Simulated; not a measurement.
# Os4Lu2Si4, PBEsol: a self-consistent calculation at fixed positions

Program: an electronic-structure code (development build), plane waves with its own PAW datasets. The cell is strained, with displaced atoms. It was generated, and needn't be a real material.

## Input

Lengths are in Å, energies in eV and positions fractional. Keys for the starting density, mixing and convergence are left out.

```yaml
crystal:
  lattice:
    - [-2.09755, 2.12107, 4.675092]
    - [3.981478, -0.029701, -0.079146]
    - [2.038148, 6.245002, -4.649786]
  atoms:
    - { symbol: Os, position: [0.132844, 0.252144, 0.632932] }
    - { symbol: Os, position: [0.62813, 0.254248, 0.114376] }
    - { symbol: Os, position: [0.373708, 0.751428, 0.867557] }
    - { symbol: Os, position: [0.866046, 0.75779, 0.363502] }
    - { symbol: Lu, position: [0.002154, 0.006997, 0.000791] }
    - { symbol: Lu, position: [0.492718, 0.005593, 0.497648] }
    - { symbol: Si, position: [0.062336, 0.35569, 0.312991] }
    - { symbol: Si, position: [0.561261, 0.370692, 0.812712] }
    - { symbol: Si, position: [0.430648, 0.62969, 0.181992] }
    - { symbol: Si, position: [0.939008, 0.627751, 0.687303] }
kpoints:
  mp_grid: { grid: [4, 5, 3], shift: [0.0, 0.0, 0.5] }
magnetization:
  spin_polarized: false
scf:
  occupations: { method: fermi_dirac, width: 0.0468 }
  lower_state_search: "off"
hamiltonian:
  pseudopotentials: { kind: paw }
  xc: pbesol
basis:
  ecutwfc: 420
```

## Result

- Free energy: -76719.1447 eV per cell, -7671.9145 eV per atom (its zero depends on the PAW datasets)
- Energy extrapolated to zero smearing: -76719.1211 eV per cell
- Valence electrons: 130
- k-points at the start of the run: 31
- Spin: not polarised

Electrons near each atom are the smooth valence density's integral over a sphere (radii in Å: Os 1.40, Lu 1.40, Si 1.40). The spheres may overlap, only waves up to 11 Å⁻¹ are summed, and the values aren't ionic charges.

| Atom | Electrons |
|---|---|
| Os 1 | 15.36 |
| Os 2 | 15.35 |
| Os 3 | 15.41 |
| Os 4 | 15.33 |
| Lu 5 | 22.97 |
| Lu 6 | 22.93 |
| Si 7 | 4.45 |
| Si 8 | 4.63 |
| Si 9 | 4.38 |
| Si 10 | 4.39 |

Long-wave Fourier components of the smooth valence density, as its integral over the cell times exp(-iG·r), in electrons:

| h k l | d, Å | Re | Im |
|---|---|---|---|
| 0 0 1 | 7.606 | 1.58 | 0.56 |
| 1 0 0 | 4.978 | -0.66 | -1.24 |
| 1 0 -1 | 4.626 | -8.38 | 2.25 |
| 1 0 1 | 3.820 | 36.1 | 0.74 |
| 0 0 2 | 3.803 | 31.3 | 0.29 |
| 1 -1 -1 | 3.709 | 32.5 | 2.08 |
| 0 1 0 | 3.604 | 33.5 | -1.63 |
| 1 -1 0 | 3.572 | 1.08 | -0.48 |
| 0 1 1 | 3.487 | 0.48 | -1.50 |
| 1 0 -2 | 3.377 | -1.44 | 1.16 |
| 1 -1 -2 | 3.137 | -1.14 | -1.83 |
| 0 1 -1 | 3.067 | -1.27 | 0.00 |
| 1 -1 1 | 2.904 | 2.54 | -0.04 |
| 0 1 2 | 2.862 | 2.65 | -2.35 |

This state isn't known to be the ground state.
